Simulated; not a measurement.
# K2Ge2Cr2, PBE with spin-orbit coupling: a self-consistent calculation at fixed positions

Program: an electronic-structure code (development build), plane waves with its own PAW datasets. The cell is a known structure type with other elements put in, then strained and with its atoms displaced. It was generated, and needn't be a real material.

## Input

Lengths are in Å, energies in eV and positions fractional. Keys for the starting density, mixing and convergence are left out.

```yaml
crystal:
  lattice:
    - [3.833356, -0.107183, 0.017885]
    - [-2.009502, 3.421554, 0.063261]
    - [0.055877, 0.260485, 11.879803]
  atoms:
    - { symbol: K, position: [0.364222, 0.698996, 0.97988] }
    - { symbol: K, position: [0.658581, 0.287935, 0.481032] }
    - { symbol: Ge, position: [0.942508, 0.897358, 0.271739] }
    - { symbol: Ge, position: [0.957305, 0.995735, 0.775938] }
    - { symbol: Cr, position: [0.315203, 0.694907, 0.688759] }
    - { symbol: Cr, position: [0.672832, 0.301664, 0.196709] }
kpoints:
  mp_grid: { grid: [6, 5, 2], shift: [0.5, 0.0, 0.5] }
magnetization:
  noncollinear: true
  spin_orbit: true
scf:
  occupations: { method: fermi_dirac, width: 0.0936 }
hamiltonian:
  pseudopotentials: { kind: paw_fr }
  xc: pbe
basis:
  ecutwfc: 420
```

## Result

- Free energy: -18415.5982 eV per cell, -3069.2664 eV per atom (its zero depends on the PAW datasets)
- Energy extrapolated to zero smearing: -18415.4123 eV per cell
- Valence electrons: 74
- k-points at the start of the run: 30
- Spin: spinor wavefunctions, with every site's spin moment under 0.01 μB

Electrons near each atom are the smooth valence density's integral over a sphere (radii in Å: K 1.40, Ge 1.40, Cr 1.40). The spheres may overlap, only waves up to 11 Å⁻¹ are summed, and the values aren't ionic charges.

| Atom | Electrons |
|---|---|
| K 1 | 7.88 |
| K 2 | 7.90 |
| Ge 3 | 13.13 |
| Ge 4 | 13.04 |
| Cr 5 | 13.16 |
| Cr 6 | 13.28 |

Long-wave Fourier components of the smooth valence density, as its integral over the cell times exp(-iG·r), in electrons:

| h k l | d, Å | Re | Im |
|---|---|---|---|
| 0 0 1 | 11.871 | -0.29 | -0.23 |
| 0 0 2 | 5.936 | -28.5 | -5.35 |
| 0 0 3 | 3.957 | -0.06 | 1.95 |
| 1 -1 0 | 3.410 | -0.96 | -0.06 |
| 0 1 0 | 3.362 | 8.86 | 6.29 |
| 1 -1 -1 | 3.288 | 21.1 | 4.58 |
| 0 1 1 | 3.272 | -12.6 | 4.92 |
| 1 -1 1 | 3.267 | -17.6 | 4.43 |
| 1 0 0 | 3.250 | 4.23 | 6.44 |
| 0 1 -1 | 3.198 | 13.1 | 1.22 |
| 1 0 1 | 3.159 | 17.9 | -1.54 |
| 1 0 -1 | 3.111 | -18.4 | -3.11 |
| 0 1 2 | 2.982 | -15.6 | 3.10 |
| 1 -1 -2 | 2.973 | -13.6 | -10.8 |

This state isn't known to be the ground state.
